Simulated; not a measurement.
# O8Ag4Ga4, PBE: a self-consistent calculation at fixed positions

Program: an electronic-structure code (development build), plane waves with its own PAW datasets. The cell is a slab in vacuum. It was generated, and needn't be a real material.

## Input

Lengths are in Å, energies in eV and positions fractional. Keys for the starting density, mixing and convergence are left out.

```yaml
crystal:
  lattice:
    - [3.071346, 0.0, 0.0]
    - [-1.61243, 12.682897, 0.0]
    - [0.0, 0.0, 14.911077]
  atoms:
    - { symbol: O, position: [0.504002, 0.049546, 0.100359] }
    - { symbol: O, position: [0.024971, 0.015322, 0.265977] }
    - { symbol: O, position: [0.764177, 0.557614, 0.085562] }
    - { symbol: O, position: [0.276375, 0.509033, 0.223686] }
    - { symbol: O, position: [0.774098, 0.402276, 0.154611] }
    - { symbol: O, position: [0.259917, 0.353217, 0.340561] }
    - { symbol: O, position: [0.90378, 0.88517, 0.130067] }
    - { symbol: O, position: [0.581326, 0.866949, 0.291993] }
    - { symbol: Ag, position: [0.636684, 0.197148, 0.118219] }
    - { symbol: Ag, position: [0.188231, 0.180458, 0.29731] }
    - { symbol: Ag, position: [0.935447, 0.747129, 0.10835] }
    - { symbol: Ag, position: [0.392851, 0.687554, 0.268834] }
    - { symbol: Ga, position: [0.051315, 0.989593, 0.030347] }
    - { symbol: Ga, position: [0.614916, 0.980192, 0.208762] }
    - { symbol: Ga, position: [0.335636, 0.472426, 0.117995] }
    - { symbol: Ga, position: [0.795243, 0.435424, 0.290459] }
kpoints:
  mp_grid: { grid: [6, 2, 1], shift: [0.0, 0.0, 0.0] }
magnetization:
  spin_polarized: false
scf:
  occupations: { method: fermi_dirac }
  lower_state_search: "off"
hamiltonian:
  pseudopotentials: { kind: paw }
  xc: pbe
basis:
  ecutwfc: 420
```

## Result

- Free energy: -50018.2314 eV per cell, -3126.1395 eV per atom (its zero depends on the PAW datasets)
- Energy extrapolated to zero smearing: -50018.1002 eV per cell
- Valence electrons: 176
- k-points at the start of the run: 8
- Spin: not polarised

Electrons near each atom are the smooth valence density's integral over a sphere (radii in Å: O 0.95, Ag 1.40, Ga 1.40). The spheres may overlap, only waves up to 11 Å⁻¹ are summed, and the values aren't ionic charges.

| Atom | Electrons |
|---|---|
| O 1 | 5.83 |
| O 2 | 5.87 |
| O 3 | 5.69 |
| O 4 | 5.83 |
| O 5 | 5.74 |
| O 6 | 5.57 |
| O 7 | 5.77 |
| O 8 | 5.40 |
| Ag 9 | 18.17 |
| Ag 10 | 17.93 |
| Ag 11 | 18.31 |
| Ag 12 | 17.83 |
| Ga 13 | 12.34 |
| Ga 14 | 14.19 |
| Ga 15 | 14.48 |
| Ga 16 | 12.44 |

Long-wave Fourier components of the smooth valence density, as the integral over the cell of the density times exp(-iG·r), in electrons:

| h k l | d, Å | Re | Im |
|---|---|---|---|
| 0 0 1 | 14.911 | 55.4 | -135 |
| 0 1 0 | 12.683 | 7.63 | -3.11 |
| 0 1 1 | 9.661 | 7.39 | 7.95 |
| 0 1 -1 | 9.661 | 14.8 | 7.65 |
| 0 0 2 | 7.455 | -51.7 | -51.5 |
| 0 1 2 | 6.427 | 18.2 | -2.15 |
| 0 1 -2 | 6.427 | -1.51 | 7.87 |
| 0 2 0 | 6.341 | 8.77 | -6.11 |
| 0 2 1 | 5.836 | 7.16 | -5.76 |
| 0 2 -1 | 5.836 | 16.9 | -1.54 |
| 0 0 3 | 4.970 | 0.12 | -2.96 |
| 0 2 2 | 4.830 | 0.90 | -6.05 |
| 0 2 -2 | 4.830 | 6.66 | 10.9 |
| 0 1 3 | 4.628 | 1.99 | -7.41 |

This state isn't known to be the ground state.
